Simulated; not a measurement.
# Sr9Au6, RPBE: a self-consistent calculation at fixed positions

Program: an electronic-structure code (development build), plane waves with its own PAW datasets. The cell matches entry 1510468 of the Crystallography Open Database, at 1.033 times its volume per atom.

## Input

Lengths are in Å, energies in eV and positions fractional. Keys for the starting density, mixing and convergence are left out.

```yaml
crystal:
  lattice:
    - [4.85401385, 2.80247026, 6.18629004]
    - [-4.85401385, 2.80247026, 6.18629004]
    - [0.0, -5.6049304, 6.18629004]
  atoms:
    - { symbol: Sr, position: [0.2934, 0.2934, 0.2934] }
    - { symbol: Sr, position: [0.7066, 0.7066, 0.7066] }
    - { symbol: Au, position: [0.647, 0.4587, 0.0908] }
    - { symbol: Au, position: [0.0908, 0.647, 0.4587] }
    - { symbol: Au, position: [0.4587, 0.0908, 0.647] }
    - { symbol: Au, position: [0.353, 0.5413, 0.9092] }
    - { symbol: Au, position: [0.9092, 0.353, 0.5413] }
    - { symbol: Au, position: [0.5413, 0.9092, 0.353] }
    - { symbol: Sr, position: [0.5, 0.5, 0.5] }
    - { symbol: Sr, position: [0.327, 0.8433, 0.1084] }
    - { symbol: Sr, position: [0.1084, 0.327, 0.8433] }
    - { symbol: Sr, position: [0.8433, 0.1084, 0.327] }
    - { symbol: Sr, position: [0.673, 0.1567, 0.8916] }
    - { symbol: Sr, position: [0.8916, 0.673, 0.1567] }
    - { symbol: Sr, position: [0.1567, 0.8916, 0.673] }
kpoints:
  mp_grid: { grid: [3, 3, 3], shift: [0.0, 0.0, 0.0] }
magnetization:
  spin_polarized: false
scf:
  occupations: { method: fermi_dirac, width: 0.0165 }
  lower_state_search: "off"
hamiltonian:
  pseudopotentials: { kind: paw }
  xc: rpbe
basis:
  ecutwfc: 420
```

## Result

- Free energy: -110949.8988 eV per cell, -7396.6599 eV per atom (its zero depends on the PAW datasets)
- Energy extrapolated to zero smearing: -110949.8959 eV per cell
- Valence electrons: 204
- k-points at the start of the run: 6
- Spin: not polarised

Electrons near each atom are the smooth valence density's integral over a sphere (radii in Å: Sr 1.40, Au 1.40). The spheres may overlap, only waves up to 11 Å⁻¹ are summed, and the values aren't ionic charges.

| Atom | Electrons |
|---|---|
| Sr 1 | 8.03 |
| Sr 2 | 8.03 |
| Au 3 | 17.80 |
| Au 4 | 17.80 |
| Au 5 | 17.80 |
| Au 6 | 17.80 |
| Au 7 | 17.80 |
| Au 8 | 17.80 |
| Sr 9 | 8.04 |
| Sr 10 | 7.99 |
| Sr 11 | 7.99 |
| Sr 12 | 7.99 |
| Sr 13 | 7.99 |
| Sr 14 | 7.99 |
| Sr 15 | 7.99 |

Long-wave Fourier components of the smooth valence density, as its integral over the cell times exp(-iG·r), in electrons:

| h k l | d, Å | Re | Im |
|---|---|---|---|
| 0 1 0 | 7.658 | -24.0 | 0.00 |
| 1 0 0 | 7.658 | -24.0 | 0.00 |
| 0 0 1 | 7.658 | -24.0 | 0.00 |
| 0 1 1 | 6.231 | -5.56 | 0.00 |
| 1 0 1 | 6.231 | -5.56 | 0.00 |
| 1 1 0 | 6.231 | -5.56 | 0.00 |
| 1 1 1 | 6.186 | 28.6 | 0.00 |
| 1 -1 0 | 4.854 | -30.4 | 0.00 |
| 0 1 -1 | 4.854 | -30.4 | 0.00 |
| 1 0 -1 | 4.854 | -30.4 | 0.00 |
| 1 -1 1 | 4.100 | 30.3 | 0.00 |
| 1 -1 -1 | 4.100 | 30.3 | 0.00 |
| 1 1 -1 | 4.100 | 30.3 | 0.00 |
| 1 1 2 | 4.062 | -5.20 | 0.00 |

This state isn't known to be the ground state.
